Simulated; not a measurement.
# Rh2La2In3Ga, PBEsol: a self-consistent calculation at fixed positions

Program: an electronic-structure code (development build), plane waves with its own PAW datasets. The cell is a crystal's, with a point defect. It was generated, and needn't be a real material.

## Input

Lengths are in Å, energies in eV and positions fractional. Keys for the starting density, mixing and convergence are left out.

```yaml
crystal:
  lattice:
    - [4.424536, -0.002803, 0.012648]
    - [2.215475, -5.102722, 0.015976]
    - [-0.022438, 0.014963, -7.871708]
  atoms:
    - { symbol: Rh, position: [0.776949, 0.425401, 0.712064] }
    - { symbol: Rh, position: [0.2762, 0.529923, 0.270377] }
    - { symbol: La, position: [0.08682, 0.86369, 0.758572] }
    - { symbol: La, position: [0.941745, 0.130721, 0.249554] }
    - { symbol: In, position: [0.386412, 0.282833, 0.941929] }
    - { symbol: In, position: [0.702161, 0.694696, 0.466154] }
    - { symbol: In, position: [0.62109, 0.727947, 0.05457] }
    - { symbol: Ga, position: [0.309318, 0.315012, 0.540694] }
kpoints:
  mp_grid: { grid: [5, 4, 3], shift: [0.5, 0.0, 0.5] }
magnetization:
  spin_polarized: false
scf:
  occupations: { method: methfessel_paxton, width: 0.2667 }
  lower_state_search: "off"
hamiltonian:
  pseudopotentials: { kind: paw }
  xc: pbesol
basis:
  ecutwfc: 420
```

## Result

- Free energy: -45323.8092 eV per cell, -5665.4762 eV per atom (its zero depends on the PAW datasets)
- Energy extrapolated to zero smearing: -45323.8132 eV per cell
- Valence electrons: 108
- k-points at the start of the run: 31
- Spin: not polarised

Electrons near each atom are the smooth valence density's integral over a sphere (radii in Å: Rh 1.40, La 1.40, In 1.40, Ga 1.40). The spheres may overlap, only waves up to 11 Å⁻¹ are summed, and the values aren't ionic charges.

| Atom | Electrons |
|---|---|
| Rh 1 | 16.42 |
| Rh 2 | 16.35 |
| La 3 | 8.28 |
| La 4 | 8.27 |
| In 5 | 11.56 |
| In 6 | 11.74 |
| In 7 | 11.55 |
| Ga 8 | 12.18 |

Long-wave Fourier components of the smooth valence density, as its integral over the cell times exp(-iG·r), in electrons:

| h k l | d, Å | Re | Im |
|---|---|---|---|
| 0 0 1 | 7.872 | -6.42 | 0.49 |
| 0 1 0 | 5.101 | -28.8 | -3.97 |
| 0 1 -1 | 4.288 | -0.90 | 1.47 |
| 0 1 1 | 4.274 | 18.9 | 2.76 |
| 1 1 0 | 4.061 | -5.42 | 1.22 |
| 1 0 0 | 4.057 | -9.69 | -1.39 |
| 0 0 2 | 3.936 | -4.26 | -2.99 |
| 1 1 -1 | 3.619 | -7.20 | 0.74 |
| 1 0 -1 | 3.612 | 5.00 | -3.34 |
| 1 0 1 | 3.601 | -17.1 | 2.68 |
| 1 1 1 | 3.599 | 14.7 | -0.33 |
| 0 1 -2 | 3.122 | 6.42 | -0.45 |
| 0 1 2 | 3.110 | 5.67 | 4.32 |
| 1 1 -2 | 2.836 | -19.1 | 0.63 |

This state isn't known to be the ground state.
